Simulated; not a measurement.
# LaBi, a composed functional: a self-consistent calculation at fixed positions

Program: an electronic-structure code (development build), plane waves with its own PAW datasets. The cell is a known structure type with other elements put in, then strained and with its atoms displaced. It was generated, and needn't be a real material.

## Input

Lengths are in Å, energies in eV and positions fractional. Keys for the starting density, mixing and convergence are left out.

```yaml
crystal:
  lattice:
    - [0.036104, 3.423317, 3.301644]
    - [3.29269, 0.069724, 3.268024]
    - [3.292189, 3.389196, 0.070226]
  atoms:
    - { symbol: La, position: [0.996583, 0.971707, 0.973987] }
    - { symbol: Bi, position: [0.526025, 0.509516, 0.464542] }
kpoints:
  mp_grid: { grid: [5, 5, 5], shift: [0.5, 0.5, 0.5] }
magnetization:
  spin_polarized: false
scf:
  occupations: { method: fermi_dirac }
  lower_state_search: "off"
hamiltonian:
  pseudopotentials: { kind: paw }
  xc: { exchange: { rpw86: 0.36, rpbe: 0.64 }, correlation: pbe }
basis:
  ecutwfc: 420
```

## Result

- Free energy: -18715.9649 eV per cell, -9357.9824 eV per atom (its zero depends on the PAW datasets)
- Energy extrapolated to zero smearing: -18715.9618 eV per cell
- Valence electrons: 26
- k-points at the start of the run: 63
- Spin: not polarised

Electrons near each atom are the smooth valence density's integral over a sphere (radii in Å: La 1.40, Bi 1.40). The spheres may overlap, only waves up to 11 Å⁻¹ are summed, and the values aren't ionic charges.

| Atom | Electrons |
|---|---|
| La 1 | 8.19 |
| Bi 2 | 13.08 |

Long-wave Fourier components of the smooth valence density, as its integral over the cell times exp(-iG·r), in electrons:

| h k l | d, Å | Re | Im |
|---|---|---|---|
| 1 1 1 | 3.875 | -4.76 | 2.04 |
| 1 0 0 | 3.818 | -4.23 | 1.75 |
| 0 1 0 | 3.768 | -4.41 | 1.57 |
| 0 0 1 | 3.766 | -4.17 | -1.28 |
| 1 0 1 | 3.370 | 13.6 | 1.40 |
| 0 1 1 | 3.274 | 12.9 | 2.92 |
| 1 1 0 | 3.248 | 12.8 | -1.04 |
| 2 1 1 | 2.376 | 7.99 | -0.01 |
| 1 1 2 | 2.361 | 7.69 | 2.50 |
| 1 -1 0 | 2.336 | 7.95 | -0.95 |
| 1 2 1 | 2.319 | 7.53 | 0.87 |
| 0 1 -1 | 2.303 | 7.55 | -1.50 |
| 1 0 -1 | 2.293 | 7.26 | -2.37 |
| 2 1 2 | 2.046 | -3.09 | 0.60 |

This state isn't known to be the ground state.
